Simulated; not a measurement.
# Pb2CoTeO6, PBE: a self-consistent calculation at fixed positions

Program: an electronic-structure code (development build), plane waves with its own PAW datasets. The cell is disordered. It was generated, and needn't be a real material.

## Input

Lengths are in Å, energies in eV and positions fractional. Keys for the starting density, mixing and convergence are left out.

```yaml
crystal:
  lattice:
    - [5.278722, -0.425304, -0.164044]
    - [-0.273326, 5.813867, -0.391862]
    - [0.067341, 0.510852, 4.780689]
  atoms:
    - { symbol: Pb, position: [0.960168, 0.527395, 0.068677] }
    - { symbol: Pb, position: [0.784764, 0.158481, 0.52864] }
    - { symbol: Co, position: [0.21067, 0.899284, 0.41586] }
    - { symbol: Te, position: [0.453928, 0.2248, 0.014256] }
    - { symbol: O, position: [0.687234, 0.855112, 0.913771] }
    - { symbol: O, position: [0.317708, 0.817458, 0.888382] }
    - { symbol: O, position: [0.036943, 0.994213, 0.955778] }
    - { symbol: O, position: [0.104781, 0.512603, 0.574865] }
    - { symbol: O, position: [0.490843, 0.627853, 0.156731] }
    - { symbol: O, position: [0.344328, 0.292218, 0.51955] }
kpoints:
  mp_grid: { grid: [4, 3, 4], shift: [0.0, 0.5, 0.5] }
magnetization:
  spin_polarized: false
scf:
  occupations: { method: fermi_dirac }
  lower_state_search: "off"
hamiltonian:
  pseudopotentials: { kind: paw }
  xc: pbe
basis:
  ecutwfc: 420
```

## Result

- Free energy: -39303.4658 eV per cell, -3930.3466 eV per atom (its zero depends on the PAW datasets)
- Energy extrapolated to zero smearing: -39303.3197 eV per cell
- Valence electrons: 97
- k-points at the start of the run: 24
- Spin: not polarised

Electrons near each atom are the smooth valence density's integral over a sphere (radii in Å: Pb 1.40, Co 1.39, Te 1.40, O 0.95). The spheres may overlap, only waves up to 11 Å⁻¹ are summed, and the values aren't ionic charges.

| Atom | Electrons |
|---|---|
| Pb 1 | 11.89 |
| Pb 2 | 11.94 |
| Co 3 | 16.02 |
| Te 4 | 13.87 |
| O 5 | 5.35 |
| O 6 | 5.35 |
| O 7 | 5.39 |
| O 8 | 5.42 |
| O 9 | 5.35 |
| O 10 | 5.39 |

Long-wave Fourier components of the smooth valence density, as its integral over the cell times exp(-iG·r), in electrons:

| h k l | d, Å | Re | Im |
|---|---|---|---|
| 0 1 0 | 5.784 | 9.84 | -3.02 |
| 1 0 0 | 5.256 | 1.12 | -14.2 |
| 0 0 1 | 4.804 | 5.33 | -4.88 |
| 1 -1 0 | 4.154 | -13.2 | -13.6 |
| 0 1 1 | 3.762 | -4.64 | 7.65 |
| 1 1 0 | 3.670 | 5.42 | 3.80 |
| 0 1 -1 | 3.633 | -11.4 | 0.76 |
| 1 0 -1 | 3.583 | -4.04 | 7.27 |
| 1 0 1 | 3.510 | -14.0 | 8.37 |
| 1 -1 -1 | 3.209 | 16.8 | -4.64 |
| 1 -1 1 | 3.079 | -1.28 | -4.02 |
| 1 1 1 | 2.928 | -21.7 | -1.52 |
| 1 1 -1 | 2.905 | -8.86 | 6.13 |
| 0 2 0 | 2.892 | -0.14 | 4.64 |

This state isn't known to be the ground state.
